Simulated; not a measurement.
# Tm4InGe4Ni2, PBE: a self-consistent calculation at fixed positions

Program: an electronic-structure code (development build), plane waves with its own PAW datasets. The cell matches entry 4332550 of the Crystallography Open Database, at 1.019 times its volume per atom.

## Input

Lengths are in Å, energies in eV and positions fractional. Keys for the starting density, mixing and convergence are left out.

```yaml
crystal:
  lattice:
    - [0.0, 4.201061, 0.0]
    - [7.674658, -2.100531, 0.0]
    - [2.221963, 0.0, -6.627296]
  atoms:
    - { symbol: Tm, position: [0.4094, 0.8188, 0.38885] }
    - { symbol: Tm, position: [0.5906, 0.1812, 0.61115] }
    - { symbol: Tm, position: [0.3447, 0.6894, 0.93666] }
    - { symbol: Tm, position: [0.6553, 0.3106, 0.06334] }
    - { symbol: In, position: [0.0, 0.0, 0.0] }
    - { symbol: Ge, position: [0.20088, 0.40176, 0.7371] }
    - { symbol: Ge, position: [0.79912, 0.59824, 0.2629] }
    - { symbol: Ge, position: [0.06519, 0.13038, 0.33771] }
    - { symbol: Ge, position: [0.93481, 0.86962, 0.66229] }
    - { symbol: Ni, position: [0.21809, 0.43618, 0.3616] }
    - { symbol: Ni, position: [0.78191, 0.56382, 0.6384] }
kpoints:
  mp_grid: { grid: [5, 3, 3], shift: [0.0, 0.5, 0.0] }
magnetization:
  spin_polarized: false
scf:
  occupations: { method: fermi_dirac }
  lower_state_search: "off"
hamiltonian:
  pseudopotentials: { kind: paw }
  xc: pbe
basis:
  ecutwfc: 420
```

## Result

- Free energy: -86110.1683 eV per cell, -7828.1971 eV per atom (its zero depends on the PAW datasets)
- Energy extrapolated to zero smearing: -86109.3985 eV per cell
- Valence electrons: 197
- k-points at the start of the run: 23
- Spin: not polarised

Electrons near each atom are the smooth valence density's integral over a sphere (radii in Å: Tm 1.40, In 1.40, Ge 1.40, Ni 1.38). The spheres may overlap, only waves up to 11 Å⁻¹ are summed, and the values aren't ionic charges.

| Atom | Electrons |
|---|---|
| Tm 1 | 20.94 |
| Tm 2 | 20.94 |
| Tm 3 | 20.93 |
| Tm 4 | 20.93 |
| In 5 | 11.52 |
| Ge 6 | 13.16 |
| Ge 7 | 13.16 |
| Ge 8 | 13.22 |
| Ge 9 | 13.22 |
| Ni 10 | 17.78 |
| Ni 11 | 17.78 |

Long-wave Fourier components of the smooth valence density, as its integral over the cell times exp(-iG·r), in electrons:

| h k l | d, Å | Re | Im |
|---|---|---|---|
| 0 1 0 | 7.277 | -21.3 | 0.00 |
| 0 0 1 | 6.627 | -19.4 | 0.00 |
| 0 1 1 | 5.926 | -5.54 | 0.00 |
| 0 1 -1 | 4.270 | -1.16 | 0.00 |
| 1 0 0 | 4.036 | -8.26 | 0.00 |
| 1 -1 0 | 4.036 | -8.26 | 0.00 |
| 0 2 1 | 3.728 | -6.09 | 0.00 |
| 0 2 0 | 3.638 | -12.9 | 0.00 |
| 1 0 1 | 3.591 | -11.3 | 0.00 |
| 1 -1 -1 | 3.591 | -11.3 | 0.00 |
| 0 1 2 | 3.459 | -13.0 | 0.00 |
| 1 -1 1 | 3.320 | 8.23 | 0.00 |
| 1 0 -1 | 3.320 | 8.23 | 0.00 |
| 0 0 2 | 3.314 | 2.91 | 0.00 |

This state isn't known to be the ground state.
